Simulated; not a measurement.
# WO3, r2SCAN: a self-consistent calculation at fixed positions

Program: an electronic-structure code (development build), plane waves with its own PAW datasets. The system is an isolated atom, molecule or cluster in a periodic box.

## Input

Lengths are in Å, energies in eV and positions fractional. Keys for the starting density, mixing and convergence are left out.

```yaml
crystal:
  lattice:
    - [11.920407, 0.0, 0.0]
    - [0.0, 10.597036, 0.0]
    - [0.0, 0.0, 12.152434]
  atoms:
    - { symbol: W, position: [0.476199548, 0.492546084, 0.482891529] }
    - { symbol: O, position: [0.374912349, 0.460680728, 0.367754112] }
    - { symbol: O, position: [0.444404005, 0.42173185, 0.632245888] }
    - { symbol: O, position: [0.625087651, 0.57826815, 0.456572374] }
kpoints:
  mp_grid: { grid: [1, 1, 1], shift: [0.0, 0.0, 0.0] }
magnetization:
  spin_polarized: false
scf:
  occupations: { method: fermi_dirac }
  lower_state_search: "off"
hamiltonian:
  pseudopotentials: { kind: paw }
  xc: r2scan
basis:
  ecutwfc: 500
```

## Result

- Free energy: -12095.1935 eV per cell, -3023.7984 eV per atom (its zero depends on the PAW datasets)
- Energy extrapolated to zero smearing: -12095.1509 eV per cell
- Valence electrons: 32
- k-points at the start of the run: 1
- Spin: not polarised

Electrons near each atom are the smooth valence density's integral over a sphere (radii in Å: W 1.40, O 0.95). The spheres may overlap, only waves up to 11 Å⁻¹ are summed, and the values aren't ionic charges.

| Atom | Electrons |
|---|---|
| W 1 | 12.25 |
| O 2 | 5.53 |
| O 3 | 5.43 |
| O 4 | 5.42 |

Long-wave Fourier components of the smooth valence density, as its integral over the cell times exp(-iG·r), in electrons:

| h k l | d, Å | Re | Im |
|---|---|---|---|
| 0 0 1 | 12.152 | -26.6 | -2.99 |
| 1 0 0 | 11.920 | -26.8 | -3.92 |
| 0 1 0 | 10.597 | -29.1 | -2.12 |
| 1 0 1 | 8.510 | 21.8 | 3.23 |
| 1 0 -1 | 8.510 | 23.1 | 0.52 |
| 0 1 1 | 7.987 | 26.1 | 3.84 |
| 0 1 -1 | 7.987 | 22.5 | -2.32 |
| 1 1 0 | 7.920 | 20.2 | 6.16 |
| 1 -1 0 | 7.920 | 28.7 | 1.64 |
| 1 1 1 | 6.635 | -18.0 | -4.08 |
| 1 1 -1 | 6.635 | -16.4 | -2.14 |
| 1 -1 1 | 6.635 | -21.4 | -3.08 |
| 1 -1 -1 | 6.635 | -26.6 | 1.22 |
| 0 0 2 | 6.076 | 14.5 | 5.31 |

This state isn't known to be the ground state.
